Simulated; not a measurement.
# FeLu3C4, a composed functional: a self-consistent calculation at fixed positions

Program: an electronic-structure code (development build), plane waves with its own PAW datasets. The cell is a known structure type with other elements put in, then strained and with its atoms displaced. It was generated, and needn't be a real material.

## Input

Lengths are in Å, energies in eV and positions fractional. Keys for the starting density, mixing and convergence are left out.

```yaml
crystal:
  lattice:
    - [0.003737, 4.510799, 0.009153]
    - [3.399685, 0.002873, -0.035392]
    - [1.765247, 2.244203, -6.269421]
  atoms:
    - { symbol: Fe, position: [0.03585, 0.492552, 0.992695] }
    - { symbol: Lu, position: [0.505944, 0.029485, 0.994756] }
    - { symbol: Lu, position: [0.805483, 0.808641, 0.387735] }
    - { symbol: Lu, position: [0.170494, 0.188686, 0.598379] }
    - { symbol: C, position: [0.465864, 0.641595, 0.752495] }
    - { symbol: C, position: [0.840299, 0.582934, 0.742642] }
    - { symbol: C, position: [0.552014, 0.4099, 0.241949] }
    - { symbol: C, position: [0.19134, 0.350752, 0.275183] }
kpoints:
  mp_grid: { grid: [4, 6, 3], shift: [0.5, 0.0, 0.5] }
magnetization:
  spin_polarized: false
scf:
  occupations: { method: gaussian, width: 0.1431 }
  lower_state_search: "off"
hamiltonian:
  pseudopotentials: { kind: paw }
  xc: { exchange: r2scan, correlation: pbe }
basis:
  ecutwfc: 500
```

## Result

- Free energy: -49718.0637 eV per cell, -6214.7580 eV per atom (its zero depends on the PAW datasets)
- Energy extrapolated to zero smearing: -49718.0396 eV per cell
- Valence electrons: 107
- k-points at the start of the run: 36
- Spin: not polarised

Electrons near each atom are the smooth valence density's integral over a sphere (radii in Å: Fe 1.40, Lu 1.40, C 1.06). The spheres may overlap, only waves up to 11 Å⁻¹ are summed, and the values aren't ionic charges.

| Atom | Electrons |
|---|---|
| Fe 1 | 16.06 |
| Lu 2 | 23.28 |
| Lu 3 | 23.28 |
| Lu 4 | 23.47 |
| C 5 | 3.90 |
| C 6 | 4.02 |
| C 7 | 4.00 |
| C 8 | 4.09 |

Long-wave Fourier components of the smooth valence density, as its integral over the cell times exp(-iG·r), in electrons:

| h k l | d, Å | Re | Im |
|---|---|---|---|
| 0 0 1 | 6.255 | 1.19 | -0.07 |
| 1 0 0 | 4.249 | 6.36 | -0.94 |
| 1 0 1 | 4.238 | -1.82 | -0.31 |
| 0 1 1 | 3.297 | 9.56 | -3.29 |
| 0 1 0 | 3.263 | 11.5 | -4.01 |
| 0 0 2 | 3.128 | 28.2 | 3.36 |
| 1 0 -1 | 3.068 | -34.6 | -2.96 |
| 1 0 2 | 3.056 | -29.5 | -6.34 |
| 1 1 1 | 2.717 | 9.21 | 8.27 |
| 1 -1 0 | 2.712 | 9.26 | 2.56 |
| 0 1 2 | 2.662 | -13.9 | -5.89 |
| 0 1 -1 | 2.609 | -16.7 | -2.16 |
| 1 -1 -1 | 2.506 | -48.5 | 2.24 |
| 1 1 2 | 2.505 | -51.5 | -0.56 |

This state isn't known to be the ground state.
